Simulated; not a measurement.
# MnN2Te2, a composed functional: a self-consistent calculation at fixed positions

Program: an electronic-structure code (development build), plane waves with its own PAW datasets. The cell is a known structure type with other elements put in, at an estimated volume. It was generated, and needn't be a real material.

## Input

Lengths are in Å, energies in eV and positions fractional. Keys for the starting density, mixing and convergence are left out.

```yaml
crystal:
  lattice:
    - [4.16901308, 4.22547483, 0.0]
    - [4.16901308, -4.22547483, 0.0]
    - [0.0, 0.0, -4.03675993]
  atoms:
    - { symbol: Mn, position: [0.0, 0.0, 0.0], spin: 4.5 }
    - { symbol: "N", position: [0.25, 0.75, 0.0] }
    - { symbol: "N", position: [0.75, 0.25, 0.0] }
    - { symbol: Te, position: [0.226, 0.226, 0.5] }
    - { symbol: Te, position: [0.774, 0.774, 0.5] }
kpoints:
  mp_grid: { grid: [2, 2, 3], shift: [0, 0, 0] }
magnetization:
  spin_polarized: true
scf:
  occupations: { method: gaussian, width: 0.0499 }
hamiltonian:
  pseudopotentials: { kind: paw }
  xc:
    exchange: pbe
    correlation: pbe
    exx: { coeff: 0.106, omega: 0.319 }
basis:
  ecutwfc: 420
```

## Result

The hybrid ran on the mesh above. Its free energy and density were then corrected to a 3×3×5 mesh, by adding the change that a PBE run showed between the two meshes.

- Free energy: -18621.4335 eV per cell, -3724.2867 eV per atom (its zero depends on the PAW datasets)
- Valence electrons: 57
- k-points at the start of the run: 6
- Spin: collinear
- Total spin moment of the cell: about -0.7 μB

Electrons near each atom are the smooth valence density's integral over a sphere (radii in Å: Mn 1.40, N 1.02, Te 1.40). The spheres may overlap, only waves up to 11 Å⁻¹ are summed, and the values aren't ionic charges. The spin moments are the program's own, from other spheres that don't overlap.

| Atom | Electrons | Spin moment, μB |
|---|---|---|
| Mn 1 | 14.30 | 3.17 |
| N 2 | 4.22 | -1.65 |
| N 3 | 4.22 | -1.65 |
| Te 4 | 13.90 | -0.15 |
| Te 5 | 13.90 | -0.15 |

Long-wave Fourier components of the smooth valence density, as its integral over the cell times exp(-iG·r), in electrons:

| h k l | d, Å | Re | Im |
|---|---|---|---|
| 0 1 0 | 5.935 | 17.4 | 0.00 |
| 1 0 0 | 5.935 | 17.4 | 0.00 |
| 1 -1 0 | 4.226 | 27.7 | 0.00 |
| 1 1 0 | 4.169 | -2.33 | 0.00 |
| 0 0 1 | 4.037 | -3.28 | 0.00 |
| 0 1 1 | 3.338 | 7.81 | 0.00 |
| 0 1 -1 | 3.338 | 7.81 | 0.00 |
| 1 0 1 | 3.338 | 7.81 | 0.00 |
| 1 0 -1 | 3.338 | 7.81 | 0.00 |
| 0 2 0 | 2.968 | -13.7 | 0.00 |
| 2 0 0 | 2.968 | -13.7 | 0.00 |
| 1 -1 1 | 2.919 | -14.4 | 0.00 |
| 1 -1 -1 | 2.919 | -14.4 | 0.00 |
| 1 1 1 | 2.900 | 33.6 | 0.00 |

This state isn't known to be the ground state.
